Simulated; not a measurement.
# O, PBE: a self-consistent calculation at fixed positions

Program: an electronic-structure code (development build), plane waves with its own PAW datasets. The system is an isolated atom, molecule or cluster in a periodic box.

## Input

Lengths are in Å, energies in eV and positions fractional. Keys for the starting density, mixing and convergence are left out.

```yaml
crystal:
  lattice:
    - [9.341112, 0.0, 0.0]
    - [0.0, 11.667741, 0.0]
    - [0.0, 0.0, 10.518253]
  atoms:
    - { symbol: O, position: [0.897232, 0.600448, 0.957233] }
kpoints:
  mp_grid: { grid: [1, 1, 1], shift: [0.0, 0.0, 0.0] }
magnetization:
  spin_polarized: false
scf:
  occupations: { method: fermi_dirac, width: 0.0253 }
  lower_state_search: "off"
hamiltonian:
  pseudopotentials: { kind: paw }
  xc: pbe
basis:
  ecutwfc: 420
```

## Result

- Free energy: -560.0541 eV per cell, -560.0541 eV per atom (its zero depends on the PAW datasets)
- Energy extrapolated to zero smearing: -560.0057 eV per cell
- Valence electrons: 6
- k-points at the start of the run: 1
- Spin: not polarised

Electrons near each atom are the smooth valence density's integral over a sphere (radii in Å: O 0.95). The spheres may overlap, only waves up to 11 Å⁻¹ are summed, and the values aren't ionic charges.

| Atom | Electrons |
|---|---|
| O 1 | 5.00 |

Long-wave Fourier components of the smooth valence density, as its integral over the cell times exp(-iG·r), in electrons:

| h k l | d, Å | Re | Im |
|---|---|---|---|
| 0 1 0 | 11.668 | -4.72 | 3.45 |
| 0 0 1 | 10.518 | 5.60 | 1.54 |
| 1 0 0 | 9.341 | 4.60 | 3.46 |
| 0 1 1 | 7.812 | -5.29 | 2.01 |
| 0 1 -1 | 7.812 | -3.52 | 4.43 |
| 1 1 0 | 7.292 | -5.61 | -0.08 |
| 1 -1 0 | 7.292 | -1.63 | -5.37 |
| 1 0 1 | 6.984 | 3.41 | 4.42 |
| 1 0 -1 | 6.984 | 5.19 | 2.05 |
| 1 1 1 | 5.993 | -5.23 | -1.52 |
| 1 1 -1 | 5.993 | -5.27 | 1.37 |
| 1 -1 1 | 5.993 | -0.14 | -5.44 |
| 1 -1 -1 | 5.993 | -2.90 | -4.60 |
| 0 2 0 | 5.834 | 1.64 | -5.16 |

This state isn't known to be the ground state.
